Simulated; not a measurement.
# La3Mg3Tl3, PBE: a self-consistent calculation at fixed positions

Program: an electronic-structure code (development build), plane waves with its own PAW datasets. The cell is strained, with displaced atoms. It was generated, and needn't be a real material.

## Input

Lengths are in Å, energies in eV and positions fractional. Keys for the starting density, mixing and convergence are left out.

```yaml
crystal:
  lattice:
    - [7.947497, -0.04622, -0.019729]
    - [-4.013776, 6.875513, -0.023235]
    - [-0.012066, -0.023375, 4.85089]
  atoms:
    - { symbol: La, position: [0.419025, 0.00503, 0.006923] }
    - { symbol: La, position: [0.562665, 0.562466, 0.006773] }
    - { symbol: La, position: [0.997471, 0.418332, 0.005337] }
    - { symbol: Mg, position: [0.753729, 0.999454, 0.51386] }
    - { symbol: Mg, position: [0.24452, 0.254051, 0.499002] }
    - { symbol: Mg, position: [0.997803, 0.753704, 0.500549] }
    - { symbol: Tl, position: [0.989817, 0.992946, 0.017562] }
    - { symbol: Tl, position: [0.670925, 0.336381, 0.489934] }
    - { symbol: Tl, position: [0.317758, 0.660806, 0.493039] }
kpoints:
  mp_grid: { grid: [3, 3, 4], shift: [0.5, 0.0, 0.0] }
magnetization:
  spin_polarized: false
scf:
  occupations: { method: fermi_dirac }
  lower_state_search: "off"
hamiltonian:
  pseudopotentials: { kind: paw }
  xc: pbe
basis:
  ecutwfc: 420
```

## Result

- Free energy: -58857.4826 eV per cell, -6539.7203 eV per atom (its zero depends on the PAW datasets)
- Energy extrapolated to zero smearing: -58857.4219 eV per cell
- Valence electrons: 102
- k-points at the start of the run: 19
- Spin: not polarised

Electrons near each atom are the smooth valence density's integral over a sphere (radii in Å: La 1.40, Mg 1.40, Tl 1.40). The spheres may overlap, only waves up to 11 Å⁻¹ are summed, and the values aren't ionic charges.

| Atom | Electrons |
|---|---|
| La 1 | 8.15 |
| La 2 | 8.16 |
| La 3 | 8.17 |
| Mg 4 | 8.84 |
| Mg 5 | 8.86 |
| Mg 6 | 8.86 |
| Tl 7 | 11.41 |
| Tl 8 | 11.45 |
| Tl 9 | 11.44 |

Long-wave Fourier components of the smooth valence density, as its integral over the cell times exp(-iG·r), in electrons:

| h k l | d, Å | Re | Im |
|---|---|---|---|
| 1 -1 0 | 6.910 | 2.51 | 0.12 |
| 0 1 0 | 6.852 | 1.51 | -0.81 |
| 1 0 0 | 6.840 | 3.86 | -0.28 |
| 0 0 1 | 4.851 | -14.1 | -2.33 |
| 1 -2 0 | 3.980 | 11.3 | 5.08 |
| 0 1 -1 | 3.977 | 5.86 | -0.74 |
| 1 0 -1 | 3.974 | 4.30 | 0.51 |
| 2 -1 0 | 3.974 | 12.3 | -3.52 |
| 1 -1 1 | 3.971 | 4.71 | -0.62 |
| 1 -1 -1 | 3.969 | 6.40 | 0.11 |
| 0 1 1 | 3.941 | 5.41 | -0.01 |
| 1 1 0 | 3.940 | 12.8 | 7.79 |
| 1 0 1 | 3.940 | 3.13 | 0.02 |
| 2 -2 0 | 3.455 | 3.23 | 0.88 |

This state isn't known to be the ground state.
